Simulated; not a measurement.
# O6NbLaBa2, a composed functional: a self-consistent calculation at fixed positions

Program: an electronic-structure code (development build), plane waves with its own PAW datasets. The cell matches entry 1528503 of the Crystallography Open Database, at 0.972 times its volume per atom.

## Input

Lengths are in Å, energies in eV and positions fractional. Keys for the starting density, mixing and convergence are left out.

```yaml
crystal:
  lattice:
    - [-3.06956493, 3.01734497, 4.26192571]
    - [3.01779079, -3.01734497, 4.26192571]
    - [3.06956493, 3.01734497, -4.26192571]
  atoms:
    - { symbol: O, position: [0.28, 0.862, 0.582] }
    - { symbol: O, position: [0.72, 0.138, 0.418] }
    - { symbol: Nb, position: [0.5, 0.0, 0.5] }
    - { symbol: La, position: [0.0, 0.5, 0.5] }
    - { symbol: Ba, position: [0.7516, 0.7469, 0.9953] }
    - { symbol: Ba, position: [0.2484, 0.2531, 0.0047] }
    - { symbol: O, position: [0.271, 0.234, 0.463] }
    - { symbol: O, position: [0.229, 0.766, 0.037] }
    - { symbol: O, position: [0.729, 0.766, 0.537] }
    - { symbol: O, position: [0.771, 0.234, 0.963] }
kpoints:
  mp_grid: { grid: [4, 4, 4], shift: [0.0, 0.0, 0.0] }
magnetization:
  spin_polarized: false
scf:
  occupations: { method: tetrahedron }
  lower_state_search: "off"
hamiltonian:
  pseudopotentials: { kind: paw }
  xc:
    exchange: { pbe: { weight: 1.0, kappa: 1.111, mu: 0.2586 } }
    correlation: pbesol
basis:
  ecutwfc: 420
```

## Result

- Free energy: -26359.1945 eV per cell, -2635.9195 eV per atom (its zero depends on the PAW datasets)
- Valence electrons: 80
- k-points at the start of the run: 24
- Spin: not polarised

Electrons near each atom are the smooth valence density's integral over a sphere (radii in Å: O 0.95, Nb 1.40, La 1.40, Ba 1.40). The spheres may overlap, only waves up to 11 Å⁻¹ are summed, and the values aren't ionic charges.

| Atom | Electrons |
|---|---|
| O 1 | 5.76 |
| O 2 | 5.76 |
| Nb 3 | 12.15 |
| La 4 | 8.46 |
| Ba 5 | 7.39 |
| Ba 6 | 7.39 |
| O 7 | 5.74 |
| O 8 | 5.74 |
| O 9 | 5.74 |
| O 10 | 5.74 |

Long-wave Fourier components of the smooth valence density, as its integral over the cell times exp(-iG·r), in electrons:

| h k l | d, Å | Re | Im |
|---|---|---|---|
| 1 0 -1 | 4.968 | 7.29 | 0.00 |
| 0 1 0 | 4.940 | 11.6 | 0.00 |
| 0 1 -1 | 4.925 | -4.34 | 0.00 |
| 1 0 0 | 4.925 | -4.34 | 0.00 |
| 0 0 1 | 4.286 | -13.5 | 0.00 |
| 1 -1 0 | 4.286 | -13.5 | 0.00 |
| 1 1 -1 | 4.262 | 14.9 | 0.00 |
| 1 -1 -1 | 3.044 | 6.16 | 0.00 |
| 1 1 -2 | 3.029 | -8.75 | 0.00 |
| 2 0 -1 | 3.029 | -8.75 | 0.00 |
| 1 -1 1 | 3.017 | 8.57 | 0.00 |
| 0 2 -1 | 3.015 | -12.0 | 0.00 |
| 1 1 0 | 3.015 | -12.0 | 0.00 |
| 2 -1 -1 | 2.593 | 4.06 | 0.00 |

This state isn't known to be the ground state.
